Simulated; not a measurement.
# LiTb4As3, PBE: a self-consistent calculation at fixed positions

Program: an electronic-structure code (development build), plane waves with its own PAW datasets. The cell is a known structure type with other elements put in, at an estimated volume. It was generated, and needn't be a real material.

## Input

Lengths are in Å, energies in eV and positions fractional. Keys for the starting density, mixing and convergence are left out.

```yaml
crystal:
  lattice:
    - [2.25135142, 3.89944805, 0.0]
    - [-2.25135142, 3.89944805, 0.0]
    - [0.0, -2.59963137, 11.82894022]
  atoms:
    - { symbol: Li, position: [0.5, 0.5, 0.5] }
    - { symbol: Tb, position: [0.09206, 0.09206, 0.27618] }
    - { symbol: Tb, position: [0.90794, 0.90794, 0.72382] }
    - { symbol: Tb, position: [0.3006, 0.3006, 0.9018] }
    - { symbol: Tb, position: [0.6994, 0.6994, 0.0982] }
    - { symbol: As, position: [0.22599, 0.22599, 0.67797] }
    - { symbol: As, position: [0.77401, 0.77401, 0.32203] }
    - { symbol: As, position: [0.0, 0.0, 0.0] }
kpoints:
  mp_grid: { grid: [5, 5, 2], shift: [0.0, 0.0, 0.5] }
magnetization:
  spin_polarized: true
scf:
  occupations: { method: fermi_dirac, width: 0.0827 }
hamiltonian:
  pseudopotentials: { kind: paw }
  xc: pbe
basis:
  ecutwfc: 420
```

## Result

- Free energy: -54553.2041 eV per cell, -6819.1505 eV per atom (its zero depends on the PAW datasets)
- Energy extrapolated to zero smearing: -54552.9216 eV per cell
- Valence electrons: 124
- k-points at the start of the run: 15
- Spin: collinear
- Total spin moment of the cell: about 23.6 μB

Electrons near each atom are the smooth valence density's integral over a sphere (radii in Å: Li 1.40, Tb 1.40, As 1.40). The spheres may overlap, only waves up to 11 Å⁻¹ are summed, and the values aren't ionic charges. The spin moments are the program's own, from other spheres that don't overlap.

| Atom | Electrons | Spin moment, μB |
|---|---|---|
| Li 1 | 2.28 | -0.01 |
| Tb 2 | 16.95 | 5.73 |
| Tb 3 | 16.95 | 5.73 |
| Tb 4 | 16.93 | 5.83 |
| Tb 5 | 16.93 | 5.83 |
| As 6 | 14.41 | -0.03 |
| As 7 | 14.41 | -0.03 |
| As 8 | 14.34 | -0.05 |

Long-wave Fourier components of the smooth valence density, as its integral over the cell times exp(-iG·r), in electrons:

| h k l | d, Å | Re | Im |
|---|---|---|---|
| 0 0 1 | 11.829 | 22.8 | 0.00 |
| 0 0 2 | 5.915 | -20.8 | 0.00 |
| 0 0 3 | 3.943 | 38.3 | 0.00 |
| 0 1 0 | 3.876 | 27.3 | 0.00 |
| 1 0 0 | 3.876 | 27.3 | 0.00 |
| 1 1 -1 | 3.876 | 27.3 | 0.00 |
| 0 1 -1 | 3.809 | -19.5 | 0.00 |
| 1 0 -1 | 3.809 | -19.5 | 0.00 |
| 1 1 0 | 3.809 | -19.5 | 0.00 |
| 0 1 1 | 3.570 | 21.8 | 0.00 |
| 1 0 1 | 3.570 | 21.8 | 0.00 |
| 1 1 -2 | 3.570 | 21.8 | 0.00 |
| 0 1 -2 | 3.418 | -25.6 | 0.00 |
| 1 0 -2 | 3.418 | -25.6 | 0.00 |

This state isn't known to be the ground state. An open f shell has many self-consistent states, and a run often ends in a higher one.
